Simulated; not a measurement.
# AgInLi2, PBE: a self-consistent calculation at fixed positions

Program: an electronic-structure code (development build), plane waves with its own PAW datasets. The cell is a known structure type with other elements put in, then strained and with its atoms displaced. It was generated, and needn't be a real material.

## Input

Lengths are in Å, energies in eV and positions fractional. Keys for the starting density, mixing and convergence are left out.

```yaml
crystal:
  lattice:
    - [-0.048219, 3.350209, 3.272687]
    - [3.090758, 0.100393, 3.124075]
    - [3.221089, 3.331928, -0.029938]
  atoms:
    - { symbol: Ag, position: [0.751161, 0.742825, 0.761624] }
    - { symbol: In, position: [0.993399, 0.008258, 0.991272] }
    - { symbol: Li, position: [0.239207, 0.230308, 0.256064] }
    - { symbol: Li, position: [0.509148, 0.498559, 0.50354] }
kpoints:
  mp_grid: { grid: [5, 5, 5], shift: [0.0, 0.5, 0.0] }
magnetization:
  spin_polarized: false
scf:
  occupations: { method: fermi_dirac }
  lower_state_search: "off"
hamiltonian:
  pseudopotentials: { kind: paw }
  xc: pbe
basis:
  ecutwfc: 420
```

## Result

- Free energy: -13598.8290 eV per cell, -3399.7073 eV per atom (its zero depends on the PAW datasets)
- Energy extrapolated to zero smearing: -13598.8020 eV per cell
- Valence electrons: 38
- k-points at the start of the run: 63
- Spin: not polarised

Electrons near each atom are the smooth valence density's integral over a sphere (radii in Å: Ag 1.40, In 1.40, Li 1.40). The spheres may overlap, only waves up to 11 Å⁻¹ are summed, and the values aren't ionic charges.

| Atom | Electrons |
|---|---|
| Ag 1 | 18.16 |
| In 2 | 11.58 |
| Li 3 | 2.76 |
| Li 4 | 2.74 |

Long-wave Fourier components of the smooth valence density, as the integral over the cell of the density times exp(-iG·r), in electrons:

| h k l | d, Å | Re | Im |
|---|---|---|---|
| 1 0 0 | 3.809 | 7.18 | 13.0 |
| 0 0 1 | 3.782 | 7.87 | 12.9 |
| 1 1 1 | 3.729 | 6.00 | -11.8 |
| 0 1 0 | 3.579 | 6.23 | 11.6 |
| 1 0 1 | 3.288 | -5.27 | 1.65 |
| 1 1 0 | 3.208 | -5.17 | -1.05 |
| 0 1 1 | 3.175 | -5.18 | 0.20 |
| 2 1 1 | 2.341 | 19.0 | 0.21 |
| 1 0 -1 | 2.323 | 18.9 | 0.69 |
| 1 1 2 | 2.316 | 18.7 | -0.47 |
| 0 1 -1 | 2.254 | 18.2 | 0.85 |
| 1 -1 0 | 2.254 | 18.3 | -0.19 |
| 1 2 1 | 2.196 | 17.8 | 0.39 |
| 2 1 2 | 1.997 | 4.42 | 7.66 |

This state isn't known to be the ground state.
